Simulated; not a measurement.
# Cd4P6Br2, r2SCAN: a self-consistent calculation at fixed positions

Program: an electronic-structure code (development build), plane waves with its own PAW datasets. The cell is a slab in vacuum. It was generated, and needn't be a real material.

## Input

Lengths are in Å, energies in eV and positions fractional. Keys for the starting density, mixing and convergence are left out.

```yaml
crystal:
  lattice:
    - [7.596101, 0.0, 0.0]
    - [0.529492, 6.320555, 0.0]
    - [0.0, 0.0, 14.380276]
  atoms:
    - { symbol: Cd, position: [0.067884, 0.064158, 0.317804] }
    - { symbol: Cd, position: [0.501165, 0.846456, 0.012898] }
    - { symbol: Cd, position: [0.929703, 0.589109, 0.121145] }
    - { symbol: Cd, position: [0.497352, 0.266628, 0.225944] }
    - { symbol: P, position: [0.782662, 0.013174, 0.420354] }
    - { symbol: P, position: [0.207314, 0.117092, 0.04118] }
    - { symbol: P, position: [0.004638, 0.989096, 0.140273] }
    - { symbol: P, position: [0.597127, 0.327978, 0.401646] }
    - { symbol: P, position: [0.20077, 0.448772, 0.103446] }
    - { symbol: P, position: [0.70045, 0.285733, 0.13723] }
    - { symbol: Br, position: [0.000348, 0.515566, 0.323709] }
    - { symbol: Br, position: [0.505402, 0.781098, 0.200021] }
kpoints:
  mp_grid: { grid: [3, 3, 1], shift: [0.0, 0.5, 0.0] }
magnetization:
  spin_polarized: false
scf:
  occupations: { method: fermi_dirac, width: 0.0139 }
  lower_state_search: "off"
hamiltonian:
  pseudopotentials: { kind: paw }
  xc: r2scan
basis:
  ecutwfc: 500
```

## Result

- Free energy: -43205.2364 eV per cell, -3600.4364 eV per atom (its zero depends on the PAW datasets)
- Energy extrapolated to zero smearing: -43205.2322 eV per cell
- Valence electrons: 124
- k-points at the start of the run: 5
- Spin: not polarised

Electrons near each atom are the smooth valence density's integral over a sphere (radii in Å: Cd 1.40, P 1.39, Br 1.40). The spheres may overlap, only waves up to 11 Å⁻¹ are summed, and the values aren't ionic charges.

| Atom | Electrons |
|---|---|
| Cd 1 | 18.56 |
| Cd 2 | 18.52 |
| Cd 3 | 18.87 |
| Cd 4 | 19.01 |
| P 5 | 4.04 |
| P 6 | 4.37 |
| P 7 | 4.26 |
| P 8 | 4.01 |
| P 9 | 4.53 |
| P 10 | 4.73 |
| Br 11 | 6.03 |
| Br 12 | 6.05 |

Long-wave Fourier components of the smooth valence density, as its integral over the cell times exp(-iG·r), in electrons:

| h k l | d, Å | Re | Im |
|---|---|---|---|
| 0 0 1 | 14.380 | 34.0 | -81.2 |
| 1 0 0 | 7.570 | -0.59 | 2.72 |
| 0 0 2 | 7.190 | -12.2 | -18.7 |
| 1 0 1 | 6.698 | -13.2 | -9.28 |
| 1 0 -1 | 6.698 | -15.7 | 7.30 |
| 0 1 0 | 6.321 | 9.11 | -5.72 |
| 0 1 1 | 5.786 | -21.4 | 19.0 |
| 0 1 -1 | 5.786 | 11.2 | 21.0 |
| 1 0 2 | 5.213 | -2.77 | 8.95 |
| 1 0 -2 | 5.213 | -15.2 | -2.16 |
| 1 1 0 | 5.064 | -12.7 | -6.90 |
| 0 0 3 | 4.793 | 10.9 | -8.19 |
| 1 1 1 | 4.777 | -21.0 | -10.3 |
| 1 1 -1 | 4.777 | -30.8 | -11.1 |

This state isn't known to be the ground state.
